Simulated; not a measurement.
# Rh7RuSn4, PBE: a self-consistent calculation at fixed positions

Program: an electronic-structure code (development build), plane waves with its own PAW datasets. The cell is a crystal's, with a point defect. It was generated, and needn't be a real material.

## Input

Lengths are in Å, energies in eV and positions fractional. Keys for the starting density, mixing and convergence are left out.

```yaml
crystal:
  lattice:
    - [5.555592, -0.016038, 0.027464]
    - [-0.012264, 4.244147, 0.174263]
    - [0.040843, 0.338908, 8.115571]
  atoms:
    - { symbol: Rh, position: [0.038361, 0.210005, 0.20673] }
    - { symbol: Rh, position: [0.465658, 0.749874, 0.71128] }
    - { symbol: Rh, position: [0.551669, 0.244253, 0.289305] }
    - { symbol: Rh, position: [0.95149, 0.712572, 0.797973] }
    - { symbol: Rh, position: [0.175728, 0.246694, 0.572509] }
    - { symbol: Rh, position: [0.32022, 0.743533, 0.076509] }
    - { symbol: Ru, position: [0.666191, 0.263409, 0.931977] }
    - { symbol: Rh, position: [0.820032, 0.771697, 0.438001] }
    - { symbol: Sn, position: [0.708266, 0.245636, 0.598954] }
    - { symbol: Sn, position: [0.800205, 0.749147, 0.111184] }
    - { symbol: Sn, position: [0.205077, 0.2516, 0.891505] }
    - { symbol: Sn, position: [0.28275, 0.735685, 0.395654] }
kpoints:
  mp_grid: { grid: [3, 4, 3], shift: [0.0, 0.5, 0.0] }
magnetization:
  spin_polarized: false
scf:
  occupations: { method: fermi_dirac }
  lower_state_search: "off"
hamiltonian:
  pseudopotentials: { kind: paw }
  xc: pbe
basis:
  ecutwfc: 420
```

## Result

- Free energy: -74798.0036 eV per cell, -6233.1670 eV per atom (its zero depends on the PAW datasets)
- Energy extrapolated to zero smearing: -74797.8376 eV per cell
- Valence electrons: 191
- k-points at the start of the run: 18
- Spin: not polarised

Electrons near each atom are the smooth valence density's integral over a sphere (radii in Å: Rh 1.40, Ru 1.40, Sn 1.40). The spheres may overlap, only waves up to 11 Å⁻¹ are summed, and the values aren't ionic charges.

| Atom | Electrons |
|---|---|
| Rh 1 | 16.36 |
| Rh 2 | 16.29 |
| Rh 3 | 16.29 |
| Rh 4 | 16.34 |
| Rh 5 | 16.41 |
| Rh 6 | 16.36 |
| Ru 7 | 15.20 |
| Rh 8 | 16.46 |
| Sn 9 | 12.64 |
| Sn 10 | 12.62 |
| Sn 11 | 12.65 |
| Sn 12 | 12.59 |

Long-wave Fourier components of the smooth valence density, as its integral over the cell times exp(-iG·r), in electrons:

| h k l | d, Å | Re | Im |
|---|---|---|---|
| 0 0 1 | 8.095 | -0.89 | -0.86 |
| 1 0 0 | 5.555 | 1.20 | 0.85 |
| 1 0 1 | 4.603 | 1.20 | -2.56 |
| 1 0 -1 | 4.558 | 0.27 | -1.13 |
| 0 1 0 | 4.233 | 0.39 | 0.99 |
| 0 0 2 | 4.047 | -2.62 | -1.95 |
| 0 1 1 | 3.885 | -6.14 | -5.45 |
| 0 1 -1 | 3.630 | 0.34 | 7.20 |
| 1 -1 0 | 3.377 | 2.15 | 0.29 |
| 1 1 0 | 3.357 | 0.46 | 0.86 |
| 1 0 2 | 3.287 | -3.24 | -0.16 |
| 1 0 -2 | 3.255 | 5.49 | -0.32 |
| 1 -1 -1 | 3.185 | -6.61 | -1.96 |
| 1 1 1 | 3.183 | 9.07 | -10.6 |

This state isn't known to be the ground state.
